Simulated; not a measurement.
# F4H12Br, a composed functional: a self-consistent calculation at fixed positions

Program: an electronic-structure code (development build), plane waves with its own PAW datasets. The cell is a crystal's, with a point defect. It was generated, and needn't be a real material.

## Input

Lengths are in Å, energies in eV and positions fractional. Keys for the starting density, mixing and convergence are left out.

```yaml
crystal:
  lattice:
    - [6.193409, 0.036199, -0.053785]
    - [0.036199, 6.522847, 0.022954]
    - [-0.053785, 0.022954, 6.546415]
  atoms:
    - { symbol: F, position: [0.246127, 0.252561, 0.256839] }
    - { symbol: F, position: [0.248217, 0.744517, 0.751754] }
    - { symbol: F, position: [0.743892, 0.750818, 0.253258] }
    - { symbol: F, position: [0.744966, 0.254164, 0.75532] }
    - { symbol: H, position: [0.187842, 0.500673, 0.989016] }
    - { symbol: H, position: [0.002812, 0.677059, 0.495585] }
    - { symbol: H, position: [0.817901, 0.499035, 0.999719] }
    - { symbol: H, position: [0.997093, 0.313299, 0.500522] }
    - { symbol: H, position: [0.998824, 0.187144, 0.501743] }
    - { symbol: H, position: [0.502433, 0.996817, 0.679722] }
    - { symbol: H, position: [0.006146, 0.812313, 0.497773] }
    - { symbol: H, position: [0.494212, 0.004074, 0.319643] }
    - { symbol: H, position: [0.323863, 0.500212, 0.993035] }
    - { symbol: H, position: [0.50441, 0.999083, 0.185948] }
    - { symbol: H, position: [0.681749, 0.498723, 0.998246] }
    - { symbol: H, position: [0.49257, 0.999606, 0.81926] }
    - { symbol: Br, position: [0.000927, 0.95742, 0.008563] }
kpoints:
  mp_grid: { grid: [3, 3, 3], shift: [0.5, 0.5, 0.0] }
magnetization:
  spin_polarized: false
scf:
  occupations: { method: fermi_dirac }
  lower_state_search: "off"
hamiltonian:
  pseudopotentials: { kind: paw }
  xc:
    exchange: { pbe: { weight: 1.0, kappa: 0.856, mu: 0.2076 } }
    correlation: pbe
basis:
  ecutwfc: 420
```

## Result

- Free energy: -6181.3766 eV per cell, -363.6104 eV per atom (its zero depends on the PAW datasets)
- Energy extrapolated to zero smearing: -6181.0122 eV per cell
- Valence electrons: 47
- k-points at the start of the run: 14
- Spin: not polarised

Electrons near each atom are the smooth valence density's integral over a sphere (radii in Å: F 0.96, H 0.66, Br 1.40). The spheres may overlap, only waves up to 11 Å⁻¹ are summed, and the values aren't ionic charges.

| Atom | Electrons |
|---|---|
| F 1 | 6.39 |
| F 2 | 6.40 |
| F 3 | 6.40 |
| F 4 | 6.39 |
| H 5 | 0.68 |
| H 6 | 0.64 |
| H 7 | 0.68 |
| H 8 | 0.69 |
| H 9 | 0.69 |
| H 10 | 0.61 |
| H 11 | 0.65 |
| H 12 | 0.64 |
| H 13 | 0.68 |
| H 14 | 0.65 |
| H 15 | 0.67 |
| H 16 | 0.62 |
| Br 17 | 5.50 |

Long-wave Fourier components of the smooth valence density, as its integral over the cell times exp(-iG·r), in electrons:

| h k l | d, Å | Re | Im |
|---|---|---|---|
| 0 0 1 | 6.546 | 5.38 | -0.23 |
| 0 1 0 | 6.522 | 4.72 | 1.41 |
| 1 0 0 | 6.192 | 5.12 | -0.10 |
| 0 1 1 | 4.637 | 1.33 | 0.59 |
| 0 1 -1 | 4.604 | 1.15 | 1.89 |
| 1 0 -1 | 4.537 | 1.32 | 0.57 |
| 1 1 0 | 4.517 | 1.32 | 1.16 |
| 1 -1 0 | 4.465 | 1.14 | -0.90 |
| 1 0 1 | 4.461 | 1.31 | 0.00 |
| 1 1 -1 | 3.731 | 4.79 | -22.6 |
| 1 -1 -1 | 3.719 | 2.55 | 22.8 |
| 1 1 1 | 3.705 | 3.69 | 24.5 |
| 1 -1 1 | 3.660 | 3.44 | -24.7 |
| 0 0 2 | 3.273 | -16.1 | 1.10 |

This state isn't known to be the ground state.
